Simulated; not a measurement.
# Ni2LiSn, PBE: a self-consistent calculation at fixed positions

Program: an electronic-structure code (development build), plane waves with its own PAW datasets. The cell is disordered. It was generated, and needn't be a real material.

## Input

Lengths are in Å, energies in eV and positions fractional. Keys for the starting density, mixing and convergence are left out.

```yaml
crystal:
  lattice:
    - [4.052057, -0.514138, -0.456312]
    - [-0.227201, 3.278211, -0.540824]
    - [-0.344351, -0.486662, 4.697107]
  atoms:
    - { symbol: Ni, position: [0.821894, 0.456959, 0.2584] }
    - { symbol: Ni, position: [0.605312, 0.894914, 0.761647] }
    - { symbol: Li, position: [0.286932, 0.092445, 0.348187] }
    - { symbol: Sn, position: [0.068795, 0.497766, 0.808469] }
kpoints:
  mp_grid: { grid: [5, 6, 4], shift: [0.0, 0.0, 0.0] }
magnetization:
  spin_polarized: false
scf:
  occupations: { method: fermi_dirac }
  lower_state_search: "off"
hamiltonian:
  pseudopotentials: { kind: paw }
  xc: pbe
basis:
  ecutwfc: 420
```

## Result

- Free energy: -17907.8692 eV per cell, -4476.9673 eV per atom (its zero depends on the PAW datasets)
- Energy extrapolated to zero smearing: -17907.8229 eV per cell
- Valence electrons: 53
- k-points at the start of the run: 62
- Spin: not polarised

Electrons near each atom are the smooth valence density's integral over a sphere (radii in Å: Ni 1.38, Li 1.40, Sn 1.40). The spheres may overlap, only waves up to 11 Å⁻¹ are summed, and the values aren't ionic charges.

| Atom | Electrons |
|---|---|
| Ni 1 | 17.47 |
| Ni 2 | 17.70 |
| Li 3 | 3.05 |
| Sn 4 | 12.54 |

Long-wave Fourier components of the smooth valence density, as its integral over the cell times exp(-iG·r), in electrons:

| h k l | d, Å | Re | Im |
|---|---|---|---|
| 0 0 1 | 4.459 | 2.79 | 8.00 |
| 1 0 0 | 3.945 | 3.18 | 16.7 |
| 1 0 -1 | 3.351 | -3.95 | 9.40 |
| 0 1 0 | 3.134 | -9.28 | 3.67 |
| 0 1 -1 | 3.017 | 10.4 | -13.6 |
| 1 -1 0 | 2.780 | -18.2 | 4.55 |
| 1 0 1 | 2.672 | 6.68 | -9.32 |
| 1 -1 1 | 2.477 | -27.3 | 2.26 |
| 1 1 -1 | 2.323 | 12.7 | 16.1 |
| 0 1 1 | 2.269 | -12.5 | 14.6 |
| 1 -1 -1 | 2.256 | 21.3 | 3.85 |
| 0 0 2 | 2.229 | -27.5 | 8.36 |
| 1 1 0 | 2.221 | -20.0 | -9.80 |
| 1 0 -2 | 2.159 | -0.90 | -16.8 |

This state isn't known to be the ground state.
